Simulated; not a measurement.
# TbPd, r2SCAN: a self-consistent calculation at fixed positions

Program: an electronic-structure code (development build), plane waves with its own PAW datasets. The cell is a known structure type with other elements put in, at an estimated volume. It was generated, and needn't be a real material.

## Input

Lengths are in Å, energies in eV and positions fractional. Keys for the starting density, mixing and convergence are left out.

```yaml
crystal:
  lattice:
    - [0.0, 2.69190687, 2.69190687]
    - [2.69190687, 0.0, 2.69190687]
    - [2.69190687, 2.69190687, 0.0]
  atoms:
    - { symbol: Tb, position: [0.0, 0.0, 0.0] }
    - { symbol: Pd, position: [0.5, 0.5, 0.5] }
kpoints:
  mp_grid: { grid: [6, 6, 6], shift: [0.0, 0.0, 0.0] }
magnetization:
  spin_polarized: true
scf:
  occupations: { method: fermi_dirac, width: 0.0535 }
hamiltonian:
  pseudopotentials: { kind: paw }
  xc: r2scan
basis:
  ecutwfc: 500
```

## Result

- Free energy: -16943.5578 eV per cell, -8471.7789 eV per atom (its zero depends on the PAW datasets)
- Energy extrapolated to zero smearing: -16943.5524 eV per cell
- Valence electrons: 37
- k-points at the start of the run: 16
- Spin: collinear
- Total spin moment of the cell: about 6.1 μB

Electrons near each atom are the smooth valence density's integral over a sphere (radii in Å: Tb 1.40, Pd 1.40). The spheres may overlap, only waves up to 11 Å⁻¹ are summed, and the values aren't ionic charges. The spin moments are the program's own, from other spheres that don't overlap.

| Atom | Electrons | Spin moment, μB |
|---|---|---|
| Tb 1 | 17.04 | 5.95 |
| Pd 2 | 17.70 | 0.01 |

Long-wave Fourier components of the smooth valence density, as the integral over the cell of the density times exp(-iG·r), in electrons:

| h k l | d, Å | Re | Im |
|---|---|---|---|
| 0 0 1 | 3.108 | -0.18 | 0.00 |
| 0 1 0 | 3.108 | -0.18 | 0.00 |
| 1 0 0 | 3.108 | -0.18 | 0.00 |
| 1 1 1 | 3.108 | -0.18 | 0.00 |
| 0 1 1 | 2.692 | 21.1 | 0.00 |
| 1 0 1 | 2.692 | 21.1 | 0.00 |
| 1 1 0 | 2.692 | 21.1 | 0.00 |
| 0 1 -1 | 1.903 | 13.9 | 0.00 |
| 1 0 -1 | 1.903 | 13.9 | 0.00 |
| 1 1 2 | 1.903 | 13.9 | 0.00 |
| 1 2 1 | 1.903 | 13.9 | 0.00 |
| 1 -1 0 | 1.903 | 13.9 | 0.00 |
| 2 1 1 | 1.903 | 13.9 | 0.00 |
| 1 1 -1 | 1.623 | 0.39 | 0.00 |

This state isn't known to be the ground state. An open f shell has many self-consistent states, and a run often ends in a higher one.
